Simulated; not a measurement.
# Fe10Gd2, a composed functional: a self-consistent calculation at fixed positions

Program: an electronic-structure code (development build), plane waves with its own PAW datasets. The cell is a slab in vacuum. It was generated, and needn't be a real material.

## Input

Lengths are in Å, energies in eV and positions fractional. Keys for the starting density, mixing and convergence are left out.

```yaml
crystal:
  lattice:
    - [5.17289, 0.0, 0.0]
    - [2.714355, 5.985899, 0.0]
    - [0.0, 0.0, 22.56050181]
  atoms:
    - { symbol: Fe, position: [0.548244, 0.349423, 0.42319779] }
    - { symbol: Fe, position: [0.78418, 0.878242, 0.54827416] }
    - { symbol: Fe, position: [0.712607, 0.598535, 0.4945027] }
    - { symbol: Fe, position: [0.851426, 0.160631, 0.62323533] }
    - { symbol: Fe, position: [0.105289, 0.275581, 0.42152135] }
    - { symbol: Fe, position: [0.292997, 0.862489, 0.55076392] }
    - { symbol: Fe, position: [0.457894, 0.987172, 0.46210261] }
    - { symbol: Fe, position: [0.640987, 0.543499, 0.59599458] }
    - { symbol: Fe, position: [0.708229, 0.635373, 0.37676467] }
    - { symbol: Fe, position: [0.892963, 0.145693, 0.50741257] }
    - { symbol: Gd, position: [0.059115, 0.798023, 0.41804675] }
    - { symbol: Gd, position: [0.274658, 0.361183, 0.55477797] }
kpoints:
  mp_grid: { grid: [4, 3, 1], shift: [0.5, 0.5, 0.0] }
magnetization:
  spin_polarized: false
scf:
  occupations: { method: fermi_dirac }
  lower_state_search: "off"
hamiltonian:
  pseudopotentials: { kind: paw }
  xc: { exchange: { b88: 0.36, pbe: 0.64 }, correlation: vwn5 }
efield:
  axis: 3
  dipole_correction: true
  amplitude: 0.14
basis:
  ecutwfc: 420
```

## Result

- Free energy: -63921.9547 eV per cell, -5326.8296 eV per atom (its zero depends on the PAW datasets)
- Energy extrapolated to zero smearing: -63921.0301 eV per cell
- Valence electrons: 196
- k-points at the start of the run: 6
- Spin: not polarised

Electrons near each atom are the smooth valence density's integral over a sphere (radii in Å: Fe 1.40, Gd 1.40). The spheres may overlap, only waves up to 11 Å⁻¹ are summed, and the values aren't ionic charges.

| Atom | Electrons |
|---|---|
| Fe 1 | 15.44 |
| Fe 2 | 15.77 |
| Fe 3 | 15.78 |
| Fe 4 | 15.29 |
| Fe 5 | 15.61 |
| Fe 6 | 15.73 |
| Fe 7 | 15.80 |
| Fe 8 | 15.57 |
| Fe 9 | 15.37 |
| Fe 10 | 15.81 |
| Gd 11 | 15.92 |
| Gd 12 | 15.86 |

Long-wave Fourier components of the smooth valence density, as the integral over the cell of the density times exp(-iG·r), in electrons:

| h k l | d, Å | Re | Im |
|---|---|---|---|
| 0 0 1 | 22.561 | -174 | -2.51 |
| 0 0 2 | 11.280 | 116 | 3.69 |
| 0 0 3 | 7.520 | -47.2 | -2.72 |
| 0 1 0 | 5.986 | -0.55 | -1.56 |
| 0 1 1 | 5.786 | 4.85 | 8.19 |
| 0 1 -1 | 5.786 | -9.57 | -6.17 |
| 0 0 4 | 5.640 | -8.20 | -0.55 |
| 0 1 2 | 5.287 | 2.58 | -9.22 |
| 0 1 -2 | 5.287 | 16.6 | 10.1 |
| 1 1 0 | 4.785 | 7.71 | -25.3 |
| 1 0 0 | 4.711 | -2.13 | 30.4 |
| 0 1 3 | 4.683 | -20.1 | 3.79 |
| 0 1 -3 | 4.683 | -14.9 | -8.20 |
| 1 1 1 | 4.681 | -4.88 | 35.6 |

This state isn't known to be the ground state. Spin polarisation was switched off, and a magnetic state may lie much lower.
